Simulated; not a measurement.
# Zr4Pd2, r2SCAN: a self-consistent calculation at fixed positions

Program: an electronic-structure code (development build), plane waves with its own PAW datasets. The cell is strained, with displaced atoms. It was generated, and needn't be a real material.

## Input

Lengths are in Å, energies in eV and positions fractional. Keys for the starting density, mixing and convergence are left out.

```yaml
crystal:
  lattice:
    - [-0.0435, 6.451532, -0.026033]
    - [3.250826, -0.02175, -0.003603]
    - [1.620468, 1.623433, -5.359913]
  atoms:
    - { symbol: Zr, position: [0.143125, 0.332956, 0.304381] }
    - { symbol: Zr, position: [0.704156, 0.320386, 0.318573] }
    - { symbol: Zr, position: [0.338502, 0.64931, 0.653259] }
    - { symbol: Zr, position: [0.805744, 0.720724, 0.685831] }
    - { symbol: Pd, position: [0.038389, 0.087831, 0.968277] }
    - { symbol: Pd, position: [0.514641, 0.95719, 0.032495] }
kpoints:
  mp_grid: { grid: [3, 6, 4], shift: [0.5, 0.5, 0.5] }
magnetization:
  spin_polarized: false
scf:
  occupations: { method: fermi_dirac }
  lower_state_search: "off"
hamiltonian:
  pseudopotentials: { kind: paw }
  xc: r2scan
basis:
  ecutwfc: 500
```

## Result

- Free energy: -30753.1998 eV per cell, -5125.5333 eV per atom (its zero depends on the PAW datasets)
- Energy extrapolated to zero smearing: -30753.1262 eV per cell
- Valence electrons: 84
- k-points at the start of the run: 36
- Spin: not polarised

Electrons near each atom are the smooth valence density's integral over a sphere (radii in Å: Zr 1.40, Pd 1.40). The spheres may overlap, only waves up to 11 Å⁻¹ are summed, and the values aren't ionic charges.

| Atom | Electrons |
|---|---|
| Zr 1 | 10.23 |
| Zr 2 | 10.29 |
| Zr 3 | 10.14 |
| Zr 4 | 10.25 |
| Pd 5 | 17.60 |
| Pd 6 | 17.46 |

Long-wave Fourier components of the smooth valence density, as the integral over the cell of the density times exp(-iG·r), in electrons:

| h k l | d, Å | Re | Im |
|---|---|---|---|
| 1 0 0 | 6.163 | 1.12 | 0.30 |
| 0 0 1 | 5.351 | 14.3 | -1.13 |
| 1 0 1 | 4.804 | 1.01 | -0.39 |
| 1 0 -1 | 3.554 | -0.42 | -4.15 |
| 0 1 1 | 3.112 | 8.20 | -3.23 |
| 0 1 0 | 3.108 | 11.4 | -3.02 |
| 2 0 1 | 3.095 | 11.8 | -9.77 |
| 2 0 0 | 3.081 | 8.47 | -7.64 |
| 1 -1 0 | 2.893 | 0.82 | 11.3 |
| 1 1 1 | 2.864 | -6.16 | -6.36 |
| 1 0 2 | 2.772 | -2.54 | 7.29 |
| 1 -1 -1 | 2.700 | 0.47 | -3.15 |
| 0 0 2 | 2.676 | 6.97 | -1.46 |
| 1 1 0 | 2.671 | -2.95 | -9.69 |

This state isn't known to be the ground state.
